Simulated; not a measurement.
# Br2Zr, Hartree-Fock: a self-consistent calculation at fixed positions

Program: an electronic-structure code (development build), plane waves with its own PAW datasets. The cell is a known structure type with other elements put in, then strained and with its atoms displaced. It was generated, and needn't be a real material.

## Input

Lengths are in Å, energies in eV and positions fractional. Keys for the starting density, mixing and convergence are left out.

```yaml
crystal:
  lattice:
    - [3.613712, 0.090249, 0.010076]
    - [-1.728698, 2.927105, -0.04159]
    - [-1.761558, 0.864998, 6.563736]
  atoms:
    - { symbol: Br, position: [0.459561, 0.606972, 0.250706] }
    - { symbol: Zr, position: [0.039526, 0.994636, 0.015387] }
    - { symbol: Br, position: [0.293717, 0.774893, 0.758799] }
kpoints:
  mp_grid: { grid: [4, 4, 2], shift: [0, 0, 0] }
magnetization:
  spin_polarized: false
scf:
  occupations: { method: fermi_dirac }
hamiltonian:
  pseudopotentials: { kind: paw }
  xc: hf
basis:
  ecutwfc: 420
```

## Result

The hybrid ran on the mesh above. Its free energy and density were then corrected to a 6×6×3 mesh, by adding the change that a PBE run showed between the two meshes.

- Free energy: -9627.6517 eV per cell, -3209.2172 eV per atom (its zero depends on the PAW datasets)
- Valence electrons: 26
- k-points at the start of the run: 20
- Spin: not polarised

Electrons near each atom are the smooth valence density's integral over a sphere (radii in Å: Br 1.40, Zr 1.40). The spheres may overlap, only waves up to 11 Å⁻¹ are summed, and the values aren't ionic charges.

| Atom | Electrons |
|---|---|
| Br 1 | 6.46 |
| Zr 2 | 10.10 |
| Br 3 | 6.38 |

Long-wave Fourier components of the smooth valence density, as its integral over the cell times exp(-iG·r), in electrons:

| h k l | d, Å | Re | Im |
|---|---|---|---|
| 0 0 1 | 6.579 | 10.3 | -0.96 |
| 0 0 2 | 3.290 | -0.20 | -0.88 |
| 1 0 0 | 3.114 | 2.09 | -5.16 |
| 1 0 -1 | 3.014 | 3.70 | -2.98 |
| 1 -1 -1 | 2.974 | 3.48 | 3.39 |
| 0 1 0 | 2.946 | 3.88 | 4.57 |
| 1 -1 0 | 2.900 | 4.20 | 0.84 |
| 0 1 1 | 2.824 | 4.41 | 2.09 |
| 1 0 1 | 2.651 | 6.20 | -0.17 |
| 0 1 -1 | 2.572 | 5.39 | -1.27 |
| 1 -1 -2 | 2.553 | 5.37 | -2.12 |
| 1 0 -2 | 2.475 | 6.55 | 2.15 |
| 1 -1 1 | 2.418 | 4.99 | -4.38 |
| 0 1 2 | 2.345 | 4.74 | -3.16 |

This state isn't known to be the ground state.
